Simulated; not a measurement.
# Na, PBE: a self-consistent calculation at fixed positions

Program: an electronic-structure code (development build), plane waves with its own PAW datasets. The cell is a known structure type with other elements put in, at an estimated volume. It was generated, and needn't be a real material.

## Input

Lengths are in Å, energies in eV and positions fractional. Keys for the starting density, mixing and convergence are left out.

```yaml
crystal:
  lattice:
    - [0.0, 2.269024, 2.269024]
    - [2.269024, 0.0, 2.269024]
    - [2.269024, 2.269024, 0.0]
  atoms:
    - { symbol: Na, position: [0.0, 0.0, 0.0] }
kpoints:
  mp_grid: { grid: [7, 7, 7], shift: [0.0, 0.0, 0.0] }
magnetization:
  spin_polarized: false
scf:
  occupations: { method: tetrahedron }
  lower_state_search: "off"
hamiltonian:
  pseudopotentials: { kind: paw }
  xc: pbe
basis:
  ecutwfc: 420
```

## Result

- Free energy: -1486.1734 eV per cell, -1486.1734 eV per atom (its zero depends on the PAW datasets)
- Valence electrons: 9
- k-points at the start of the run: 20
- Spin: not polarised

Electrons near each atom are the smooth valence density's integral over a sphere (radii in Å: Na 1.40). The spheres may overlap, only waves up to 11 Å⁻¹ are summed, and the values aren't ionic charges.

| Atom | Electrons |
|---|---|
| Na 1 | 8.38 |

Long-wave Fourier components of the smooth valence density, as its integral over the cell times exp(-iG·r), in electrons:

| h k l | d, Å | Re | Im |
|---|---|---|---|
| 0 0 1 | 2.620 | 6.24 | 0.00 |
| 0 1 0 | 2.620 | 6.24 | 0.00 |
| 1 0 0 | 2.620 | 6.24 | 0.00 |
| 1 1 1 | 2.620 | 6.24 | 0.00 |
| 0 1 1 | 2.269 | 5.80 | 0.00 |
| 1 0 1 | 2.269 | 5.80 | 0.00 |
| 1 1 0 | 2.269 | 5.80 | 0.00 |
| 1 2 1 | 1.604 | 4.33 | 0.00 |
| 2 1 1 | 1.604 | 4.33 | 0.00 |
| 0 1 -1 | 1.604 | 4.33 | 0.00 |
| 1 0 -1 | 1.604 | 4.33 | 0.00 |
| 1 1 2 | 1.604 | 4.33 | 0.00 |
| 1 -1 0 | 1.604 | 4.33 | 0.00 |
| 0 1 2 | 1.368 | 3.49 | 0.00 |

This state isn't known to be the ground state.
